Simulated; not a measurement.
# Au2Sm2, PBE: a self-consistent calculation at fixed positions

Program: an electronic-structure code (development build), plane waves with its own PAW datasets. The cell matches entry 1510300 of the Crystallography Open Database, at 1.013 times its volume per atom.

## Input

Lengths are in Å, energies in eV and positions fractional. Keys for the starting density, mixing and convergence are left out.

```yaml
crystal:
  lattice:
    - [7.27263538, 0.0, 0.0]
    - [0.0, 3.63631769, 0.0]
    - [0.0, 0.0, 3.63631769]
  atoms:
    - { symbol: Au, position: [0.0, 0.0, 0.0] }
    - { symbol: Au, position: [0.5, 0.0, 0.0] }
    - { symbol: Sm, position: [0.25, 0.5, 0.5] }
    - { symbol: Sm, position: [0.75, 0.5, 0.5] }
kpoints:
  mp_grid: { grid: [3, 5, 5], shift: [0.5, 0.5, 0.5] }
magnetization:
  spin_polarized: true
scf:
  occupations: { method: fermi_dirac }
hamiltonian:
  pseudopotentials: { kind: paw }
  xc: pbe
basis:
  ecutwfc: 420
```

## Result

- Free energy: -42790.9938 eV per cell, -10697.7485 eV per atom (its zero depends on the PAW datasets)
- Energy extrapolated to zero smearing: -42790.7553 eV per cell
- Valence electrons: 70
- k-points at the start of the run: 12
- Spin: collinear
- Total spin moment of the cell: about 11.9 μB

Electrons near each atom are the smooth valence density's integral over a sphere (radii in Å: Au 1.40, Sm 1.40). The spheres may overlap, only waves up to 11 Å⁻¹ are summed, and the values aren't ionic charges. The spin moments are the program's own, from other spheres that don't overlap.

| Atom | Electrons | Spin moment, μB |
|---|---|---|
| Au 1 | 17.88 | 0.04 |
| Au 2 | 17.88 | 0.04 |
| Sm 3 | 13.80 | 5.67 |
| Sm 4 | 13.80 | 5.67 |

Long-wave Fourier components of the smooth valence density, as its integral over the cell times exp(-iG·r), in electrons:

| h k l | d, Å | Re | Im |
|---|---|---|---|
| 0 0 1 | 3.636 | 6.65 | 0.00 |
| 0 1 0 | 3.636 | 6.65 | 0.00 |
| 2 0 0 | 3.636 | 6.62 | 0.00 |
| 0 1 1 | 2.571 | 34.9 | 0.00 |
| 0 1 -1 | 2.571 | 34.9 | 0.00 |
| 2 0 1 | 2.571 | 34.9 | 0.00 |
| 2 0 -1 | 2.571 | 34.9 | 0.00 |
| 2 1 0 | 2.571 | 34.9 | 0.00 |
| 2 -1 0 | 2.571 | 34.9 | 0.00 |
| 2 1 1 | 2.099 | 3.70 | 0.00 |
| 2 1 -1 | 2.099 | 3.70 | 0.00 |
| 2 -1 1 | 2.099 | 3.70 | 0.00 |
| 2 -1 -1 | 2.099 | 3.70 | 0.00 |
| 0 0 2 | 1.818 | 20.4 | 0.00 |

This state isn't known to be the ground state. An open f shell has many self-consistent states, and a run often ends in a higher one.
